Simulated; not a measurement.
# CaTmSmCoO5, r2SCAN: a self-consistent calculation at fixed positions

Program: an electronic-structure code (development build), plane waves with its own PAW datasets. The cell is a crystal's, with a point defect. It was generated, and needn't be a real material.

## Input

Lengths are in Å, energies in eV and positions fractional. Keys for the starting density, mixing and convergence are left out.

```yaml
crystal:
  lattice:
    - [-0.001012, 5.877411, 0.001214]
    - [3.754308, -0.000647, -0.037133]
    - [1.934181, 2.93718, -5.795754]
  atoms:
    - { symbol: Ca, position: [0.016361, 0.97643, 0.012735] }
    - { symbol: Tm, position: [0.709402, 0.189656, 0.600779] }
    - { symbol: Sm, position: [0.317203, 0.779541, 0.400826] }
    - { symbol: Co, position: [0.507077, 0.48631, 0.987311] }
    - { symbol: O, position: [0.504473, 0.991441, 0.006787] }
    - { symbol: O, position: [0.100475, 0.334545, 0.294148] }
    - { symbol: O, position: [0.596004, 0.335989, 0.306024] }
    - { symbol: O, position: [0.874308, 0.640135, 0.71102] }
    - { symbol: O, position: [0.39324, 0.636061, 0.704965] }
kpoints:
  mp_grid: { grid: [4, 5, 3], shift: [0.0, 0.5, 0.5] }
magnetization:
  spin_polarized: false
scf:
  occupations: { method: fermi_dirac }
  lower_state_search: standard
hamiltonian:
  pseudopotentials: { kind: paw }
  xc: r2scan
total_charge: 1
basis:
  ecutwfc: 500
```

## Result

- Free energy: -30992.4289 eV per cell, -3443.6032 eV per atom (its zero depends on the PAW datasets)
- Energy extrapolated to zero smearing: -30992.1167 eV per cell
- Valence electrons: 95
- k-points at the start of the run: 31
- Spin: not polarised

Electrons near each atom are the smooth valence density's integral over a sphere (radii in Å: Ca 1.40, Tm 1.40, Sm 1.40, Co 1.39, O 0.95). The spheres may overlap, only waves up to 11 Å⁻¹ are summed, and the values aren't ionic charges.

| Atom | Electrons |
|---|---|
| Ca 1 | 8.14 |
| Tm 2 | 20.80 |
| Sm 3 | 13.66 |
| Co 4 | 16.85 |
| O 5 | 5.76 |
| O 6 | 5.59 |
| O 7 | 5.61 |
| O 8 | 5.60 |
| O 9 | 5.60 |

Long-wave Fourier components of the smooth valence density, as its integral over the cell times exp(-iG·r), in electrons:

| h k l | d, Å | Re | Im |
|---|---|---|---|
| 0 0 1 | 5.777 | -4.32 | 4.81 |
| 1 0 0 | 5.239 | -23.5 | 8.02 |
| 1 0 1 | 5.238 | -22.8 | -8.18 |
| 0 1 1 | 3.591 | -5.71 | 5.13 |
| 0 1 0 | 3.549 | -5.57 | -7.06 |
| 1 0 -1 | 3.222 | 10.2 | -4.11 |
| 1 0 2 | 3.221 | 8.46 | -0.31 |
| 1 -1 0 | 3.164 | -10.5 | 1.40 |
| 1 1 1 | 3.163 | -11.6 | 1.24 |
| 2 0 1 | 2.939 | 27.7 | -7.44 |
| 0 0 2 | 2.889 | 14.2 | -5.33 |
| 1 -1 -1 | 2.795 | 30.6 | -2.26 |
| 1 1 2 | 2.794 | 31.3 | -1.44 |
| 1 -1 1 | 2.756 | 30.6 | -8.44 |

This state isn't known to be the ground state.
